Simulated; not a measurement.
# C6F2Br2, PBE with spin-orbit coupling: a self-consistent calculation at fixed positions

Program: an electronic-structure code (development build), plane waves with its own PAW datasets. The cell is a known structure type with other elements put in, at an estimated volume. It was generated, and needn't be a real material.

## Input

Lengths are in Å, energies in eV and positions fractional. Keys for the starting density, mixing and convergence are left out.

```yaml
crystal:
  lattice:
    - [5.194859, 0.0, 0.0]
    - [0.0, 6.294396, 0.0]
    - [-0.63205, 0.0, 6.293427]
  atoms:
    - { symbol: C, position: [0.0347, 0.25, 0.7405] }
    - { symbol: C, position: [0.9653, 0.75, 0.2595] }
    - { symbol: C, position: [0.8902, 0.25, 0.8805] }
    - { symbol: C, position: [0.1098, 0.75, 0.1195] }
    - { symbol: C, position: [0.7189, 0.25, 0.039] }
    - { symbol: C, position: [0.2811, 0.75, 0.961] }
    - { symbol: F, position: [0.5766, 0.25, 0.1721] }
    - { symbol: F, position: [0.4234, 0.75, 0.8279] }
    - { symbol: Br, position: [0.24708, 0.25, 0.52785] }
    - { symbol: Br, position: [0.75292, 0.75, 0.47215] }
kpoints:
  mp_grid: { grid: [4, 3, 3], shift: [0.5, 0.5, 0.5] }
magnetization:
  noncollinear: true
  spin_orbit: true
scf:
  occupations: { method: gaussian, width: 0.2859 }
hamiltonian:
  pseudopotentials: { kind: paw_fr }
  xc: pbe
basis:
  ecutwfc: 420
```

## Result

- Free energy: -8671.9159 eV per cell, -867.1916 eV per atom (its zero depends on the PAW datasets)
- Energy extrapolated to zero smearing: -8671.7202 eV per cell
- Valence electrons: 52
- k-points at the start of the run: 12
- Spin: spinor wavefunctions, with every site's spin moment under 0.01 μB

Electrons near each atom are the smooth valence density's integral over a sphere (radii in Å: C 1.06, F 0.96, Br 1.40). The spheres may overlap, only waves up to 11 Å⁻¹ are summed, and the values aren't ionic charges.

| Atom | Electrons |
|---|---|
| C 1 | 4.39 |
| C 2 | 4.39 |
| C 3 | 4.61 |
| C 4 | 4.61 |
| C 5 | 5.25 |
| C 6 | 5.25 |
| F 7 | 7.00 |
| F 8 | 7.00 |
| Br 9 | 6.21 |
| Br 10 | 6.21 |

Long-wave Fourier components of the smooth valence density, as the integral over the cell of the density times exp(-iG·r), in electrons:

| h k l | d, Å | Re | Im |
|---|---|---|---|
| 0 0 1 | 6.293 | 6.50 | 0.00 |
| 1 0 0 | 5.169 | -0.49 | 0.00 |
| 0 1 1 | 4.450 | -0.09 | 0.00 |
| 0 1 -1 | 4.450 | 0.09 | 0.00 |
| 1 0 -1 | 4.206 | -9.36 | 0.00 |
| 1 1 0 | 3.995 | 5.23 | 0.00 |
| 1 -1 0 | 3.995 | -5.23 | 0.00 |
| 1 0 1 | 3.812 | 3.01 | 0.00 |
| 1 1 -1 | 3.497 | -0.16 | 0.00 |
| 1 -1 -1 | 3.497 | 0.16 | 0.00 |
| 1 1 1 | 3.261 | 31.7 | 0.00 |
| 1 -1 1 | 3.261 | -31.7 | 0.00 |
| 0 2 0 | 3.147 | -30.8 | 0.00 |
| 0 0 2 | 3.147 | -0.70 | 0.00 |

A later search on this cell and these settings reached a state 74 meV per atom lower, so the state above isn't the ground state.
